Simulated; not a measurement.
# CeIn5Co, PBEsol +U: a self-consistent calculation at fixed positions

Program: an electronic-structure code (development build), plane waves with its own PAW datasets. The cell is strained, with displaced atoms. It was generated, and needn't be a real material.

## Input

Lengths are in Å, energies in eV and positions fractional. Keys for the starting density, mixing and convergence are left out.

```yaml
crystal:
  lattice:
    - [4.595198, -0.017103, -0.049254]
    - [-0.017103, 4.502117, -0.043683]
    - [-0.080717, -0.071587, 7.52937]
  atoms:
    - { symbol: Ce, position: [0.971493, 0.013074, 0.997522], spin: 1.0 }
    - { symbol: In, position: [0.980625, 0.497544, 0.308598] }
    - { symbol: In, position: [0.500417, 0.995818, 0.310778] }
    - { symbol: In, position: [0.960892, 0.487765, 0.699012] }
    - { symbol: In, position: [0.513915, 0.996804, 0.689557] }
    - { symbol: Co, position: [0.988384, 0.012711, 0.500671], spin: -3.0 }
    - { symbol: In, position: [0.512599, 0.50563, 0.990791] }
kpoints:
  mp_grid: { grid: [4, 4, 3], shift: [0.0, 0.0, 0.5] }
magnetization:
  spin_polarized: true
scf:
  occupations: { method: fermi_dirac }
hamiltonian:
  pseudopotentials: { kind: paw }
  xc: pbesol
  hubbard:
    projectors: all-electron-ortho-atomic
    sites:
      - { species: Ce, l: f, u_eff: 6.33 }
      - { species: Co, l: d, u_eff: 4.08 }
basis:
  ecutwfc: 420
```

## Result

- Free energy: -39202.9001 eV per cell, -5600.4143 eV per atom (its zero depends on the PAW datasets)
- Energy extrapolated to zero smearing: -39202.8553 eV per cell
- Valence electrons: 94
- k-points at the start of the run: 26
- Spin: collinear
- Total spin moment of the cell: about -0.7 μB

Electrons near each atom are the smooth valence density's integral over a sphere (radii in Å: Ce 1.40, In 1.40, Co 1.39). The spheres may overlap, only waves up to 11 Å⁻¹ are summed, and the values aren't ionic charges. The spin moments are the program's own, from other spheres that don't overlap.

| Atom | Electrons | Spin moment, μB |
|---|---|---|
| Ce 1 | 9.46 | 0.99 |
| In 2 | 11.58 | 0.01 |
| In 3 | 11.57 | 0.01 |
| In 4 | 11.61 | 0.01 |
| In 5 | 11.60 | 0.01 |
| Co 6 | 16.58 | -1.75 |
| In 7 | 11.56 | -0.01 |

Long-wave Fourier components of the smooth valence density, as its integral over the cell times exp(-iG·r), in electrons:

| h k l | d, Å | Re | Im |
|---|---|---|---|
| 0 0 1 | 7.527 | -10.9 | 1.10 |
| 1 0 0 | 4.594 | 12.1 | 7.80 |
| 0 1 0 | 4.501 | 12.3 | -1.91 |
| 1 0 -1 | 3.960 | -14.2 | -0.12 |
| 0 1 -1 | 3.897 | -17.9 | 1.50 |
| 1 0 1 | 3.885 | -17.9 | -0.91 |
| 0 1 1 | 3.831 | -16.7 | 0.55 |
| 0 0 2 | 3.764 | 2.35 | 1.80 |
| 1 -1 0 | 3.228 | -6.12 | 1.89 |
| 1 1 0 | 3.203 | -5.52 | -3.76 |
| 1 1 -1 | 2.978 | 9.11 | -0.08 |
| 1 -1 -1 | 2.968 | 10.0 | -1.32 |
| 1 -1 1 | 2.965 | 9.78 | -0.27 |
| 1 0 -2 | 2.943 | 8.03 | -0.10 |

A later search on this cell and these settings reached a state 3.7 meV per atom lower, so the state above isn't the ground state. An open f shell has many self-consistent states, and a run often ends in a higher one.
